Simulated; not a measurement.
# Pt4Er4In4, r2SCAN: a self-consistent calculation at fixed positions

Program: an electronic-structure code (development build), plane waves with its own PAW datasets. The cell is a slab in vacuum. It was generated, and needn't be a real material.

## Input

Lengths are in Å, energies in eV and positions fractional. Keys for the starting density, mixing and convergence are left out.

```yaml
crystal:
  lattice:
    - [5.721504, 0.0, 0.0]
    - [-0.895121, 5.614537, 0.0]
    - [0.0, 0.0, 18.781048]
  atoms:
    - { symbol: Pt, position: [0.460379, 0.983232, 0.031069] }
    - { symbol: Pt, position: [0.699185, 0.755533, 0.237111] }
    - { symbol: Pt, position: [0.987705, 0.54646, 0.028404] }
    - { symbol: Pt, position: [0.276956, 0.316084, 0.234586] }
    - { symbol: Er, position: [0.941539, 0.072488, 0.11641] }
    - { symbol: Er, position: [0.210524, 0.816216, 0.317733] }
    - { symbol: Er, position: [0.484104, 0.535967, 0.0932] }
    - { symbol: Er, position: [0.777898, 0.291974, 0.290776] }
    - { symbol: In, position: [0.441234, 0.987275, 0.177301] }
    - { symbol: In, position: [0.680488, 0.735812, 0.371623] }
    - { symbol: In, position: [0.009679, 0.573062, 0.168989] }
    - { symbol: In, position: [0.295212, 0.328927, 0.373074] }
kpoints:
  mp_grid: { grid: [3, 3, 1], shift: [0.0, 0.0, 0.0] }
magnetization:
  spin_polarized: false
scf:
  occupations: { method: gaussian, width: 0.0499 }
  lower_state_search: standard
hamiltonian:
  pseudopotentials: { kind: paw }
  xc: r2scan
basis:
  ecutwfc: 500
```

## Result

- Free energy: -120983.4156 eV per cell, -10081.9513 eV per atom (its zero depends on the PAW datasets)
- Energy extrapolated to zero smearing: -120983.3218 eV per cell
- Valence electrons: 212
- k-points at the start of the run: 5
- Spin: not polarised

Electrons near each atom are the smooth valence density's integral over a sphere (radii in Å: Pt 1.40, Er 1.40, In 1.40). The spheres may overlap, only waves up to 11 Å⁻¹ are summed, and the values aren't ionic charges.

| Atom | Electrons |
|---|---|
| Pt 1 | 16.86 |
| Pt 2 | 17.32 |
| Pt 3 | 16.86 |
| Pt 4 | 17.24 |
| Er 5 | 19.95 |
| Er 6 | 20.00 |
| Er 7 | 19.95 |
| Er 8 | 20.02 |
| In 9 | 11.96 |
| In 10 | 11.60 |
| In 11 | 11.88 |
| In 12 | 11.57 |

Long-wave Fourier components of the smooth valence density, as the integral over the cell of the density times exp(-iG·r), in electrons:

| h k l | d, Å | Re | Im |
|---|---|---|---|
| 0 0 1 | 18.781 | 51.9 | -150 |
| 0 0 2 | 9.390 | -38.0 | -28.2 |
| 0 0 3 | 6.260 | 30.2 | -13.8 |
| 1 0 0 | 5.650 | -7.18 | -3.09 |
| 0 1 0 | 5.614 | -8.89 | 9.27 |
| 1 0 1 | 5.411 | -0.03 | 5.75 |
| 1 0 -1 | 5.411 | 1.31 | -1.89 |
| 0 1 1 | 5.379 | 2.86 | 7.66 |
| 0 1 -1 | 5.379 | -3.53 | -2.51 |
| 1 0 2 | 4.841 | 2.20 | -5.48 |
| 1 0 -2 | 4.841 | -7.51 | -1.20 |
| 0 1 2 | 4.819 | -4.30 | 3.68 |
| 0 1 -2 | 4.819 | 1.41 | 8.39 |
| 0 0 4 | 4.695 | -1.83 | -42.4 |

This state isn't known to be the ground state. Spin polarisation was switched off, and a magnetic state may lie much lower.
